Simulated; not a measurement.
# H2Te6, a composed functional: a self-consistent calculation at fixed positions

Program: an electronic-structure code (development build), plane waves with its own PAW datasets. The cell is a known structure type with other elements put in, at an estimated volume, with no exact symmetry. It was generated, and needn't be a real material.

## Input

Lengths are in Å, energies in eV and positions fractional. Keys for the starting density, mixing and convergence are left out.

```yaml
crystal:
  lattice:
    - [3.27757912, 5.68069745, 0.00270758]
    - [-3.28958477, 5.68762877, -0.00868879]
    - [0.0104372, -0.00316303, 6.02035644]
  atoms:
    - { symbol: H, position: [0.97083, 0.013205, 0.979976] }
    - { symbol: H, position: [0.025318, 0.001148, 0.520833] }
    - { symbol: Te, position: [0.310178, 0.682001, 0.249559] }
    - { symbol: Te, position: [0.34496, 0.993043, 0.765719] }
    - { symbol: Te, position: [0.003973, 0.31835, 0.243474] }
    - { symbol: Te, position: [0.679137, 0.305732, 0.743107] }
    - { symbol: Te, position: [0.692069, 0.982865, 0.256112] }
    - { symbol: Te, position: [0.999733, 0.677324, 0.737433] }
kpoints:
  mp_grid: { grid: [3, 3, 3], shift: [0.0, 0.0, 0.0] }
magnetization:
  spin_polarized: false
scf:
  occupations: { method: fermi_dirac }
  lower_state_search: "off"
hamiltonian:
  pseudopotentials: { kind: paw }
  xc: { exchange: pbe, correlation: pbe }
basis:
  ecutwfc: 420
```

## Result

- Free energy: -41905.0370 eV per cell, -5238.1296 eV per atom (its zero depends on the PAW datasets)
- Energy extrapolated to zero smearing: -41904.9283 eV per cell
- Valence electrons: 98
- k-points at the start of the run: 14
- Spin: not polarised

Electrons near each atom are the smooth valence density's integral over a sphere (radii in Å: H 0.66, Te 1.40). The spheres may overlap, only waves up to 11 Å⁻¹ are summed, and the values aren't ionic charges.

| Atom | Electrons |
|---|---|
| H 1 | 0.47 |
| H 2 | 0.47 |
| Te 3 | 13.78 |
| Te 4 | 13.78 |
| Te 5 | 13.78 |
| Te 6 | 13.79 |
| Te 7 | 13.79 |
| Te 8 | 13.78 |

Long-wave Fourier components of the smooth valence density, as its integral over the cell times exp(-iG·r), in electrons:

| h k l | d, Å | Re | Im |
|---|---|---|---|
| 0 0 1 | 6.020 | -0.25 | 0.11 |
| 0 1 0 | 5.692 | 6.75 | 1.39 |
| 1 1 0 | 5.684 | 3.45 | 2.36 |
| 1 0 0 | 5.681 | 5.43 | 0.78 |
| 0 1 -1 | 4.143 | -0.21 | -1.58 |
| 1 0 1 | 4.137 | -1.90 | -4.53 |
| 1 1 -1 | 4.135 | 0.50 | -1.79 |
| 1 1 1 | 4.131 | -1.82 | -3.17 |
| 0 1 1 | 4.129 | 2.34 | -0.04 |
| 1 0 -1 | 4.127 | 0.45 | 1.30 |
| 1 2 0 | 3.285 | -28.6 | -1.44 |
| 1 -1 0 | 3.284 | -29.5 | 2.01 |
| 2 1 0 | 3.279 | -26.9 | 0.88 |
| 0 0 2 | 3.010 | -54.5 | -0.55 |

This state isn't known to be the ground state.
